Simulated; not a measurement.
# As4Ir2, PBE: a self-consistent calculation at fixed positions

Program: an electronic-structure code (development build), plane waves with its own PAW datasets. The cell is a known structure type with other elements put in, at an estimated volume. It was generated, and needn't be a real material.

## Input

Lengths are in Å, energies in eV and positions fractional. Keys for the starting density, mixing and convergence are left out.

```yaml
crystal:
  lattice:
    - [5.498665, 0.0, 0.0]
    - [0.0, 6.187858, 0.0]
    - [0.0, 0.0, 2.972553]
  atoms:
    - { symbol: As, position: [0.18, 0.36, 0.0] }
    - { symbol: As, position: [0.82, 0.64, 0.0] }
    - { symbol: As, position: [0.68, 0.14, 0.5] }
    - { symbol: As, position: [0.32, 0.86, 0.5] }
    - { symbol: Ir, position: [0.0, 0.0, 0.0] }
    - { symbol: Ir, position: [0.5, 0.5, 0.5] }
kpoints:
  mp_grid: { grid: [4, 3, 6], shift: [0.0, 0.0, 0.0] }
magnetization:
  spin_polarized: false
scf:
  occupations: { method: fermi_dirac }
  lower_state_search: "off"
hamiltonian:
  pseudopotentials: { kind: paw }
  xc: pbe
basis:
  ecutwfc: 420
```

## Result

- Free energy: -43296.5148 eV per cell, -7216.0858 eV per atom (its zero depends on the PAW datasets)
- Energy extrapolated to zero smearing: -43296.4647 eV per cell
- Valence electrons: 94
- k-points at the start of the run: 24
- Spin: not polarised

Electrons near each atom are the smooth valence density's integral over a sphere (radii in Å: As 1.40, Ir 1.40). The spheres may overlap, only waves up to 11 Å⁻¹ are summed, and the values aren't ionic charges.

| Atom | Electrons |
|---|---|
| As 1 | 14.33 |
| As 2 | 14.33 |
| As 3 | 14.33 |
| As 4 | 14.33 |
| Ir 5 | 16.36 |
| Ir 6 | 16.36 |

Long-wave Fourier components of the smooth valence density, as the integral over the cell of the density times exp(-iG·r), in electrons:

| h k l | d, Å | Re | Im |
|---|---|---|---|
| 1 1 0 | 4.110 | 12.4 | 0.00 |
| 1 -1 0 | 4.110 | 12.4 | 0.00 |
| 0 2 0 | 3.094 | 12.9 | 0.00 |
| 2 0 0 | 2.749 | -5.86 | 0.00 |
| 1 2 0 | 2.696 | 33.0 | 0.00 |
| 1 -2 0 | 2.696 | -33.0 | 0.00 |
| 0 1 1 | 2.679 | -6.00 | 0.00 |
| 0 1 -1 | 2.679 | -6.00 | 0.00 |
| 1 0 1 | 2.615 | 32.6 | 0.00 |
| 1 0 -1 | 2.615 | 32.6 | 0.00 |
| 2 1 0 | 2.513 | -20.9 | 0.00 |
| 2 -1 0 | 2.513 | 20.9 | 0.00 |
| 1 1 1 | 2.409 | -23.7 | 0.00 |
| 1 1 -1 | 2.409 | -23.7 | 0.00 |

This state isn't known to be the ground state.
